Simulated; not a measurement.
# Ga2N2, revPBE: a self-consistent calculation at fixed positions

Program: an electronic-structure code (development build), plane waves with its own PAW datasets. The cell is a known structure type with other elements put in, at an estimated volume, with no exact symmetry. It was generated, and needn't be a real material.

## Input

Lengths are in Å, energies in eV and positions fractional. Keys for the starting density, mixing and convergence are left out.

```yaml
crystal:
  lattice:
    - [1.49684288, 2.73054901, -0.07289856]
    - [-1.56764103, 2.7714241, -0.05236312]
    - [-0.03335947, -0.11748598, 5.15750151]
  atoms:
    - { symbol: Ga, position: [0.16746, 0.412934, 0.982721] }
    - { symbol: Ga, position: [0.64745, 0.682965, 0.51885] }
    - { symbol: "N", position: [0.324771, 0.361927, 0.405632] }
    - { symbol: "N", position: [0.629565, 0.687409, 0.850181] }
kpoints:
  mp_grid: { grid: [7, 7, 4], shift: [0.5, 0.5, 0.5] }
magnetization:
  spin_polarized: false
scf:
  occupations: { method: fermi_dirac, width: 0.0989 }
  lower_state_search: "off"
hamiltonian:
  pseudopotentials: { kind: paw }
  xc: revpbe
basis:
  ecutwfc: 420
```

## Result

- Free energy: -8342.7408 eV per cell, -2085.6852 eV per atom (its zero depends on the PAW datasets)
- Energy extrapolated to zero smearing: -8342.7408 eV per cell
- Valence electrons: 36
- k-points at the start of the run: 98
- Spin: not polarised

Electrons near each atom are the smooth valence density's integral over a sphere (radii in Å: Ga 1.40, N 1.02). The spheres may overlap, only waves up to 11 Å⁻¹ are summed, and the values aren't ionic charges.

| Atom | Electrons |
|---|---|
| Ga 1 | 13.36 |
| Ga 2 | 13.78 |
| N 3 | 5.05 |
| N 4 | 5.46 |

Long-wave Fourier components of the smooth valence density, as its integral over the cell times exp(-iG·r), in electrons:

| h k l | d, Å | Re | Im |
|---|---|---|---|
| 0 0 1 | 5.153 | -1.12 | 3.62 |
| 1 1 0 | 2.748 | -14.4 | -3.37 |
| 0 1 0 | 2.707 | -14.1 | 3.93 |
| 1 0 0 | 2.646 | -4.53 | -1.01 |
| 0 0 2 | 2.577 | 16.3 | 5.65 |
| 1 1 -1 | 2.472 | -7.02 | 8.69 |
| 0 1 -1 | 2.406 | 1.09 | -6.99 |
| 1 0 -1 | 2.387 | 11.6 | -8.83 |
| 0 1 1 | 2.386 | -6.35 | -8.97 |
| 1 1 1 | 2.380 | 1.06 | 5.49 |
| 1 0 1 | 2.322 | 5.39 | -10.7 |
| 1 1 -2 | 1.924 | -7.01 | 0.63 |
| 1 0 -2 | 1.878 | -3.25 | -1.21 |
| 0 1 -2 | 1.876 | -10.2 | 3.81 |

This state isn't known to be the ground state.
